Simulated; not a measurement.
# Pt6Tb2P2, a composed functional: a self-consistent calculation at fixed positions

Program: an electronic-structure code (development build), plane waves with its own PAW datasets. The cell is a known structure type with other elements put in, then strained and with its atoms displaced. It was generated, and needn't be a real material.

## Input

Lengths are in Å, energies in eV and positions fractional. Keys for the starting density, mixing and convergence are left out.

```yaml
crystal:
  lattice:
    - [5.751046, -0.01337, -0.078507]
    - [-0.01337, 5.314526, 0.011382]
    - [-0.074084, 0.010741, 5.159045]
  atoms:
    - { symbol: Pt, position: [0.051747, 0.522301, 0.124729] }
    - { symbol: Pt, position: [0.485902, 0.020408, 0.840955] }
    - { symbol: Pt, position: [0.240609, 0.201334, 0.519406] }
    - { symbol: Pt, position: [0.253471, 0.732065, 0.508188] }
    - { symbol: Pt, position: [0.729989, 0.777938, 0.473377] }
    - { symbol: Pt, position: [0.743603, 0.28253, 0.538582] }
    - { symbol: Tb, position: [0.000532, 0.008497, 0.031702] }
    - { symbol: Tb, position: [0.496848, 0.521715, 0.992579] }
    - { symbol: P, position: [0.013012, 0.482932, 0.725211] }
    - { symbol: P, position: [0.5147, 0.012063, 0.332533] }
kpoints:
  mp_grid: { grid: [3, 4, 4], shift: [0.5, 0.0, 0.0] }
magnetization:
  spin_polarized: false
scf:
  occupations: { method: fermi_dirac }
  lower_state_search: "off"
hamiltonian:
  pseudopotentials: { kind: paw }
  xc: { exchange: b88, correlation: lyp }
basis:
  ecutwfc: 420
```

## Result

- Free energy: -96735.5445 eV per cell, -9673.5545 eV per atom (its zero depends on the PAW datasets)
- Energy extrapolated to zero smearing: -96735.1103 eV per cell
- Valence electrons: 156
- k-points at the start of the run: 26
- Spin: not polarised

Electrons near each atom are the smooth valence density's integral over a sphere (radii in Å: Pt 1.40, Tb 1.40, P 1.39). The spheres may overlap, only waves up to 11 Å⁻¹ are summed, and the values aren't ionic charges.

| Atom | Electrons |
|---|---|
| Pt 1 | 17.62 |
| Pt 2 | 17.57 |
| Pt 3 | 17.78 |
| Pt 4 | 17.61 |
| Pt 5 | 17.73 |
| Pt 6 | 17.67 |
| Tb 7 | 17.07 |
| Tb 8 | 17.09 |
| P 9 | 6.40 |
| P 10 | 7.13 |

Long-wave Fourier components of the smooth valence density, as its integral over the cell times exp(-iG·r), in electrons:

| h k l | d, Å | Re | Im |
|---|---|---|---|
| 1 0 0 | 5.749 | -2.76 | -6.79 |
| 0 1 0 | 5.314 | 2.61 | 1.51 |
| 0 0 1 | 5.157 | -11.7 | 3.78 |
| 1 -1 0 | 3.912 | -4.34 | 2.31 |
| 1 0 -1 | 3.894 | 4.31 | 14.4 |
| 1 1 0 | 3.893 | -2.20 | -0.57 |
| 1 0 1 | 3.787 | 3.77 | -21.3 |
| 0 1 1 | 3.709 | 3.29 | 11.8 |
| 0 1 -1 | 3.693 | -13.7 | -10.2 |
| 1 -1 -1 | 3.150 | 6.55 | 10.4 |
| 1 1 -1 | 3.131 | 6.60 | 6.41 |
| 1 -1 1 | 3.084 | 15.7 | -4.08 |
| 1 1 1 | 3.084 | 15.3 | 5.27 |
| 2 0 0 | 2.875 | 3.04 | -8.97 |

This state isn't known to be the ground state.
